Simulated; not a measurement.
# Cu2Ga2Se4, PBE +U: a self-consistent calculation at fixed positions

Program: an electronic-structure code (development build), plane waves with its own PAW datasets. The cell is a known structure type with other elements put in, then strained and with its atoms displaced. It was generated, and needn't be a real material.

## Input

Lengths are in Å, energies in eV and positions fractional. Keys for the starting density, mixing and convergence are left out.

```yaml
crystal:
  lattice:
    - [0.077104, 5.6335, 0.06588]
    - [5.762181, 0.077104, 0.003515]
    - [2.916118, 2.789256, -5.595828]
  atoms:
    - { symbol: Cu, position: [0.988036, 0.025175, 0.974177] }
    - { symbol: Cu, position: [0.733545, 0.235413, 0.498155] }
    - { symbol: Ga, position: [0.462681, 0.481369, 0.003593] }
    - { symbol: Ga, position: [0.251147, 0.762928, 0.479222] }
    - { symbol: Se, position: [0.366938, 0.427584, 0.73126] }
    - { symbol: Se, position: [0.616478, 0.166187, 0.233459] }
    - { symbol: Se, position: [0.882684, 0.839649, 0.753017] }
    - { symbol: Se, position: [0.137271, 0.61682, 0.249622] }
kpoints:
  mp_grid: { grid: [4, 4, 3], shift: [0.0, 0.0, 0.0] }
magnetization:
  spin_polarized: true
scf:
  occupations: { method: tetrahedron }
hamiltonian:
  pseudopotentials: { kind: paw }
  xc: pbe
  hubbard:
    projectors: all-electron-ortho-atomic
    sites: [{ species: Cu, l: d, u: 5.74, j: 0.66 }]
basis:
  ecutwfc: 420
```

## Result

- Free energy: -42694.7706 eV per cell, -5336.8463 eV per atom (its zero depends on the PAW datasets)
- Valence electrons: 128
- k-points at the start of the run: 26
- Spin: collinear, with every site's spin moment under 0.01 μB

Electrons near each atom are the smooth valence density's integral over a sphere (radii in Å: Cu 1.40, Ga 1.40, Se 1.40). The spheres may overlap, only waves up to 11 Å⁻¹ are summed, and the values aren't ionic charges.

| Atom | Electrons |
|---|---|
| Cu 1 | 18.35 |
| Cu 2 | 18.41 |
| Ga 3 | 12.32 |
| Ga 4 | 12.23 |
| Se 5 | 15.25 |
| Se 6 | 15.20 |
| Se 7 | 15.11 |
| Se 8 | 15.13 |

Long-wave Fourier components of the smooth valence density, as its integral over the cell times exp(-iG·r), in electrons:

| h k l | d, Å | Re | Im |
|---|---|---|---|
| 0 0 1 | 5.629 | -0.03 | 0.90 |
| 0 1 0 | 5.130 | 0.07 | -7.09 |
| 0 1 1 | 5.127 | -1.08 | 3.18 |
| 1 0 0 | 5.084 | 4.18 | 2.50 |
| 1 0 1 | 4.990 | 6.25 | 0.23 |
| 1 1 1 | 4.082 | 0.02 | -0.65 |
| 1 -1 0 | 3.973 | -1.12 | 3.05 |
| 1 1 0 | 3.333 | 52.4 | 49.7 |
| 1 1 2 | 3.278 | 48.7 | -34.5 |
| 1 -1 -1 | 3.271 | 50.0 | -43.0 |
| 1 -1 1 | 3.222 | 42.0 | 51.5 |
| 1 0 -1 | 3.157 | 9.13 | -9.38 |
| 0 1 -1 | 3.146 | 10.5 | 0.96 |
| 0 1 2 | 3.143 | 8.81 | -5.25 |

This state isn't known to be the ground state.
